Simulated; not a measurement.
# Pb2Cl2F2, a composed functional: a self-consistent calculation at fixed positions

Program: an electronic-structure code (development build), plane waves with its own PAW datasets. The cell is strained, with displaced atoms. It was generated, and needn't be a real material.

## Input

Lengths are in Å, energies in eV and positions fractional. Keys for the starting density, mixing and convergence are left out.

```yaml
crystal:
  lattice:
    - [4.17696, 0.085521, -0.023005]
    - [0.085521, 4.098578, 0.008627]
    - [-0.040554, 0.015208, 7.450876]
  atoms:
    - { symbol: Pb, position: [0.003971, 0.501284, 0.199075] }
    - { symbol: Pb, position: [0.513972, 0.004339, 0.802973] }
    - { symbol: Cl, position: [0.026576, 0.485314, 0.667419] }
    - { symbol: Cl, position: [0.546159, 0.999592, 0.344627] }
    - { symbol: F, position: [0.532429, 0.495637, 0.994193] }
    - { symbol: F, position: [0.011433, 0.004534, 0.016597] }
kpoints:
  mp_grid: { grid: [4, 5, 3], shift: [0.5, 0.0, 0.0] }
magnetization:
  spin_polarized: false
scf:
  occupations: { method: fermi_dirac }
  lower_state_search: "off"
hamiltonian:
  pseudopotentials: { kind: paw }
  xc: { exchange: { pbe: 0.77, slater: 0.23 }, correlation: pbesol }
basis:
  ecutwfc: 420
```

## Result

- Free energy: -27415.1442 eV per cell, -4569.1907 eV per atom (its zero depends on the PAW datasets)
- Energy extrapolated to zero smearing: -27415.1442 eV per cell
- Valence electrons: 56
- k-points at the start of the run: 30
- Spin: not polarised

Electrons near each atom are the smooth valence density's integral over a sphere (radii in Å: Pb 1.40, Cl 1.28, F 0.96). The spheres may overlap, only waves up to 11 Å⁻¹ are summed, and the values aren't ionic charges.

| Atom | Electrons |
|---|---|
| Pb 1 | 11.74 |
| Pb 2 | 11.72 |
| Cl 3 | 6.17 |
| Cl 4 | 6.17 |
| F 5 | 6.66 |
| F 6 | 6.67 |

Long-wave Fourier components of the smooth valence density, as its integral over the cell times exp(-iG·r), in electrons:

| h k l | d, Å | Re | Im |
|---|---|---|---|
| 0 0 1 | 7.450 | 14.6 | -0.27 |
| 1 0 0 | 4.174 | 0.29 | 2.00 |
| 0 1 0 | 4.096 | 0.02 | -0.97 |
| 0 0 2 | 3.725 | -6.32 | -0.31 |
| 1 0 -1 | 3.659 | -0.47 | 10.7 |
| 1 0 1 | 3.624 | 0.85 | -9.46 |
| 0 1 1 | 3.596 | 0.42 | 8.01 |
| 0 1 -1 | 3.583 | -0.85 | -8.37 |
| 1 1 0 | 2.986 | -10.7 | 0.85 |
| 1 -1 0 | 2.865 | -9.92 | 0.92 |
| 1 0 -2 | 2.795 | 1.35 | 15.6 |
| 1 1 -1 | 2.776 | 9.20 | -1.22 |
| 1 1 1 | 2.767 | 9.19 | -2.23 |
| 1 0 2 | 2.764 | -2.49 | -14.8 |

This state isn't known to be the ground state.
